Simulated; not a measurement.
# CaCuP3, r2SCAN: a self-consistent calculation at fixed positions

Program: an electronic-structure code (development build), plane waves with its own PAW datasets. The cell is a crystal's, with a point defect. It was generated, and needn't be a real material.

## Input

Lengths are in Å, energies in eV and positions fractional. Keys for the starting density, mixing and convergence are left out.

```yaml
crystal:
  lattice:
    - [0.00449, 4.197765, 0.004085]
    - [4.190538, 0.00449, -0.007765]
    - [2.107129, 2.096069, -5.194819]
  atoms:
    - { symbol: Ca, position: [0.570737, 0.568984, 0.866361] }
    - { symbol: Cu, position: [0.194067, 0.179694, 0.630293] }
    - { symbol: P, position: [0.954531, 0.942012, 0.092556] }
    - { symbol: P, position: [0.82316, 0.320648, 0.362928] }
    - { symbol: P, position: [0.314524, 0.821223, 0.363732] }
kpoints:
  mp_grid: { grid: [5, 5, 4], shift: [0.0, 0.5, 0.5] }
magnetization:
  spin_polarized: false
scf:
  occupations: { method: fermi_dirac, width: 0.0114 }
  lower_state_search: "off"
hamiltonian:
  pseudopotentials: { kind: paw }
  xc: r2scan
basis:
  ecutwfc: 500
```

## Result

- Free energy: -10730.8243 eV per cell, -2146.1649 eV per atom (its zero depends on the PAW datasets)
- Energy extrapolated to zero smearing: -10730.8242 eV per cell
- Valence electrons: 44
- k-points at the start of the run: 50
- Spin: not polarised

Electrons near each atom are the smooth valence density's integral over a sphere (radii in Å: Ca 1.40, Cu 1.40, P 1.39). The spheres may overlap, only waves up to 11 Å⁻¹ are summed, and the values aren't ionic charges.

| Atom | Electrons |
|---|---|
| Ca 1 | 8.37 |
| Cu 2 | 18.69 |
| P 3 | 4.55 |
| P 4 | 4.44 |
| P 5 | 4.42 |

Long-wave Fourier components of the smooth valence density, as its integral over the cell times exp(-iG·r), in electrons:

| h k l | d, Å | Re | Im |
|---|---|---|---|
| 0 0 1 | 5.193 | -8.24 | 11.1 |
| 1 0 0 | 3.894 | 2.24 | -11.5 |
| 0 1 1 | 3.891 | 2.40 | 11.7 |
| 1 0 1 | 3.889 | 3.55 | 10.9 |
| 0 1 0 | 3.881 | 3.35 | -10.8 |
| 1 1 1 | 2.969 | 18.3 | -0.40 |
| 1 -1 0 | 2.962 | 18.2 | -1.55 |
| 0 1 2 | 2.674 | -13.5 | -10.7 |
| 1 0 -1 | 2.673 | -13.3 | 11.2 |
| 1 0 2 | 2.668 | -14.0 | -9.53 |
| 0 1 -1 | 2.664 | -13.7 | 10.0 |
| 0 0 2 | 2.596 | -1.33 | -7.51 |
| 1 1 2 | 2.579 | -3.06 | 14.7 |
| 1 -1 -1 | 2.578 | -4.37 | -13.8 |

This state isn't known to be the ground state.
